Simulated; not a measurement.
# DyO6C3H3, PBE: a self-consistent calculation at fixed positions

Program: an electronic-structure code (development build), plane waves with its own PAW datasets. The cell is strained, with displaced atoms. It was generated, and needn't be a real material.

## Input

Lengths are in Å, energies in eV and positions fractional. Keys for the starting density, mixing and convergence are left out.

```yaml
crystal:
  lattice:
    - [5.280788, 3.035622, 1.293549]
    - [-5.285807, 3.101496, 1.163437]
    - [0.054538, -6.183446, 1.333889]
  atoms:
    - { symbol: Dy, position: [0.035215, 0.036205, 0.053277] }
    - { symbol: O, position: [0.196714, 0.203238, 0.812394] }
    - { symbol: O, position: [0.79749, 0.196175, 0.189922] }
    - { symbol: O, position: [0.162662, 0.76893, 0.168114] }
    - { symbol: O, position: [0.497798, 0.512558, 0.735879] }
    - { symbol: O, position: [0.771384, 0.512688, 0.526618] }
    - { symbol: O, position: [0.444199, 0.68067, 0.440686] }
    - { symbol: C, position: [0.464113, 0.467639, 0.931804] }
    - { symbol: C, position: [0.929916, 0.479103, 0.464309] }
    - { symbol: C, position: [0.425295, 0.899521, 0.443011] }
    - { symbol: H, position: [0.680138, 0.69135, 0.213767] }
    - { symbol: H, position: [0.20005, 0.669478, 0.686469] }
    - { symbol: H, position: [0.666424, 0.205873, 0.66418] }
kpoints:
  mp_grid: { grid: [5, 5, 5], shift: [0.0, 0.0, 0.5] }
magnetization:
  spin_polarized: false
scf:
  occupations: { method: fermi_dirac }
  lower_state_search: "off"
hamiltonian:
  pseudopotentials: { kind: paw }
  xc: pbe
basis:
  ecutwfc: 420
```

## Result

- Free energy: -14806.5636 eV per cell, -1138.9664 eV per atom (its zero depends on the PAW datasets)
- Energy extrapolated to zero smearing: -14806.1521 eV per cell
- Valence electrons: 71
- k-points at the start of the run: 63
- Spin: not polarised

Electrons near each atom are the smooth valence density's integral over a sphere (radii in Å: Dy 1.40, O 0.95, C 1.06, H 0.66). The spheres may overlap, only waves up to 11 Å⁻¹ are summed, and the values aren't ionic charges.

| Atom | Electrons |
|---|---|
| Dy 1 | 17.88 |
| O 2 | 6.01 |
| O 3 | 5.99 |
| O 4 | 6.01 |
| O 5 | 5.78 |
| O 6 | 5.98 |
| O 7 | 5.78 |
| C 8 | 5.26 |
| C 9 | 5.77 |
| C 10 | 5.25 |
| H 11 | 1.01 |
| H 12 | 1.06 |
| H 13 | 0.90 |

Long-wave Fourier components of the smooth valence density, as its integral over the cell times exp(-iG·r), in electrons:

| h k l | d, Å | Re | Im |
|---|---|---|---|
| 0 1 -1 | 5.353 | 16.4 | 1.49 |
| 1 0 -1 | 5.298 | 15.9 | 1.95 |
| 1 -1 0 | 5.282 | 15.2 | 0.38 |
| 0 0 1 | 3.535 | 6.49 | -4.72 |
| 1 0 0 | 3.512 | 7.53 | -4.02 |
| 0 1 0 | 3.464 | 2.13 | -1.05 |
| 1 1 -2 | 3.083 | -0.59 | 3.37 |
| 1 -2 1 | 3.074 | -0.37 | -1.49 |
| 2 -1 -1 | 3.042 | -0.06 | 1.14 |
| 1 -1 1 | 2.977 | 18.4 | 10.9 |
| 1 -1 -1 | 2.901 | 14.3 | -9.99 |
| 1 1 -1 | 2.898 | 14.4 | 13.4 |
| 0 2 -2 | 2.677 | 20.5 | 3.62 |
| 2 0 -2 | 2.649 | 19.5 | 3.67 |

This state isn't known to be the ground state.
